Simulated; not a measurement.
# SrBaF2Cl2, r2SCAN with spin-orbit coupling: a self-consistent calculation at fixed positions

Program: an electronic-structure code (development build), plane waves with its own PAW datasets. The cell is a crystal's, with a point defect. It was generated, and needn't be a real material.

## Input

Lengths are in Å, energies in eV and positions fractional. Keys for the starting density, mixing and convergence are left out.

```yaml
crystal:
  lattice:
    - [4.322609, 0.130579, -0.084614]
    - [0.130579, 4.284856, -0.046485]
    - [-0.139129, -0.076434, 7.089135]
  atoms:
    - { symbol: Sr, position: [0.265182, 0.196253, 0.215457] }
    - { symbol: Ba, position: [0.743133, 0.680805, 0.781742] }
    - { symbol: F, position: [0.753423, 0.252558, 0.966576] }
    - { symbol: F, position: [0.298946, 0.703705, 0.977499] }
    - { symbol: Cl, position: [0.281432, 0.258591, 0.637354] }
    - { symbol: Cl, position: [0.802925, 0.74651, 0.382766] }
kpoints:
  mp_grid: { grid: [4, 4, 3], shift: [0.5, 0.0, 0.0] }
magnetization:
  noncollinear: true
  spin_orbit: true
scf:
  occupations: { method: gaussian, width: 0.2705 }
hamiltonian:
  pseudopotentials: { kind: paw_fr }
  xc: r2scan
basis:
  ecutwfc: 500
```

## Result

- Free energy: -13302.0836 eV per cell, -2217.0139 eV per atom (its zero depends on the PAW datasets)
- Energy extrapolated to zero smearing: -13302.0836 eV per cell
- Valence electrons: 48
- k-points at the start of the run: 24
- Spin: spinor wavefunctions, with every site's spin moment under 0.01 μB

Electrons near each atom are the smooth valence density's integral over a sphere (radii in Å: Sr 1.40, Ba 1.40, F 0.96, Cl 1.28). The spheres may overlap, only waves up to 11 Å⁻¹ are summed, and the values aren't ionic charges.

| Atom | Electrons |
|---|---|
| Sr 1 | 7.89 |
| Ba 2 | 7.48 |
| F 3 | 6.75 |
| F 4 | 6.74 |
| Cl 5 | 6.30 |
| Cl 6 | 6.27 |

Long-wave Fourier components of the smooth valence density, as its integral over the cell times exp(-iG·r), in electrons:

| h k l | d, Å | Re | Im |
|---|---|---|---|
| 0 0 1 | 7.084 | 8.01 | 2.74 |
| 1 0 0 | 4.314 | -1.98 | -0.60 |
| 0 1 0 | 4.278 | -2.56 | -1.15 |
| 1 0 -1 | 3.749 | 2.06 | 1.28 |
| 0 1 -1 | 3.695 | 0.94 | 3.34 |
| 0 1 1 | 3.631 | -4.04 | -4.96 |
| 1 0 1 | 3.624 | -6.62 | -1.87 |
| 0 0 2 | 3.542 | 1.93 | 3.56 |
| 1 1 0 | 3.133 | -3.99 | -1.08 |
| 1 -1 0 | 2.951 | 3.90 | -1.75 |
| 1 1 -1 | 2.911 | 13.3 | -5.12 |
| 1 1 1 | 2.822 | 13.9 | 0.89 |
| 1 0 -2 | 2.790 | 8.97 | 0.37 |
| 0 1 -2 | 2.755 | 6.44 | 3.25 |

This state isn't known to be the ground state.
